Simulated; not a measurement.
# B2Si5Rh6, a composed functional: a self-consistent calculation at fixed positions

Program: an electronic-structure code (development build), plane waves with its own PAW datasets. The cell is a known structure type with other elements put in, at an estimated volume. It was generated, and needn't be a real material.

## Input

Lengths are in Å, energies in eV and positions fractional. Keys for the starting density, mixing and convergence are left out.

```yaml
crystal:
  lattice:
    - [3.014852, 5.221873, 0.0]
    - [-3.014852, 5.221873, 0.0]
    - [0.0, 0.0, 5.132063]
  atoms:
    - { symbol: B, position: [0.0, 0.0, 0.5] }
    - { symbol: Si, position: [0.0, 0.5982, 0.0] }
    - { symbol: Si, position: [0.5982, 0.4018, 0.0] }
    - { symbol: Si, position: [0.4018, 0.0, 0.0] }
    - { symbol: B, position: [0.0, 0.0, 0.0] }
    - { symbol: Si, position: [0.3333, 0.3334, 0.5] }
    - { symbol: Si, position: [0.6667, 0.6666, 0.5] }
    - { symbol: Rh, position: [0.2551, 0.7449, 0.2542] }
    - { symbol: Rh, position: [0.7449, 0.0, 0.7458] }
    - { symbol: Rh, position: [0.0, 0.2551, 0.2542] }
    - { symbol: Rh, position: [0.2551, 0.7449, 0.7458] }
    - { symbol: Rh, position: [0.7449, 0.0, 0.2542] }
    - { symbol: Rh, position: [0.0, 0.2551, 0.7458] }
kpoints:
  mp_grid: { grid: [4, 4, 4], shift: [0.0, 0.0, 0.0] }
magnetization:
  spin_polarized: false
scf:
  occupations: { method: gaussian, width: 0.0972 }
  lower_state_search: "off"
hamiltonian:
  pseudopotentials: { kind: paw }
  xc:
    exchange: { pbe: { weight: 1.0, kappa: 0.659, mu: 0.2018 } }
    correlation: pbesol
basis:
  ecutwfc: 420
```

## Result

- Free energy: -41858.5497 eV per cell, -3219.8884 eV per atom (its zero depends on the PAW datasets)
- Energy extrapolated to zero smearing: -41858.5401 eV per cell
- Valence electrons: 128
- k-points at the start of the run: 21
- Spin: not polarised

Electrons near each atom are the smooth valence density's integral over a sphere (radii in Å: B 1.15, Si 1.40, Rh 1.40). The spheres may overlap, only waves up to 11 Å⁻¹ are summed, and the values aren't ionic charges.

| Atom | Electrons |
|---|---|
| B 1 | 4.09 |
| Si 2 | 3.72 |
| Si 3 | 3.72 |
| Si 4 | 3.72 |
| B 5 | 4.02 |
| Si 6 | 3.32 |
| Si 7 | 3.32 |
| Rh 8 | 17.11 |
| Rh 9 | 17.11 |
| Rh 10 | 17.11 |
| Rh 11 | 17.11 |
| Rh 12 | 17.11 |
| Rh 13 | 17.11 |

Long-wave Fourier components of the smooth valence density, as its integral over the cell times exp(-iG·r), in electrons:

| h k l | d, Å | Re | Im |
|---|---|---|---|
| 0 1 0 | 5.222 | 27.4 | 0.00 |
| 1 0 0 | 5.222 | 27.4 | 0.00 |
| 1 1 0 | 5.222 | 27.4 | 0.00 |
| 0 0 1 | 5.132 | 0.22 | 0.00 |
| 1 -1 0 | 3.015 | -19.4 | 42.1 |
| 1 2 0 | 3.015 | -19.4 | 42.1 |
| 2 1 0 | 3.015 | -19.4 | -42.1 |
| 0 2 0 | 2.611 | -16.1 | 0.00 |
| 2 0 0 | 2.611 | -16.1 | 0.00 |
| 2 2 0 | 2.611 | -16.1 | 0.00 |
| 1 2 1 | 2.599 | -1.57 | -2.23 |
| 1 2 -1 | 2.599 | -1.57 | -2.23 |
| 1 -1 1 | 2.599 | -1.57 | -2.23 |
| 1 -1 -1 | 2.599 | -1.57 | -2.23 |

This state isn't known to be the ground state.
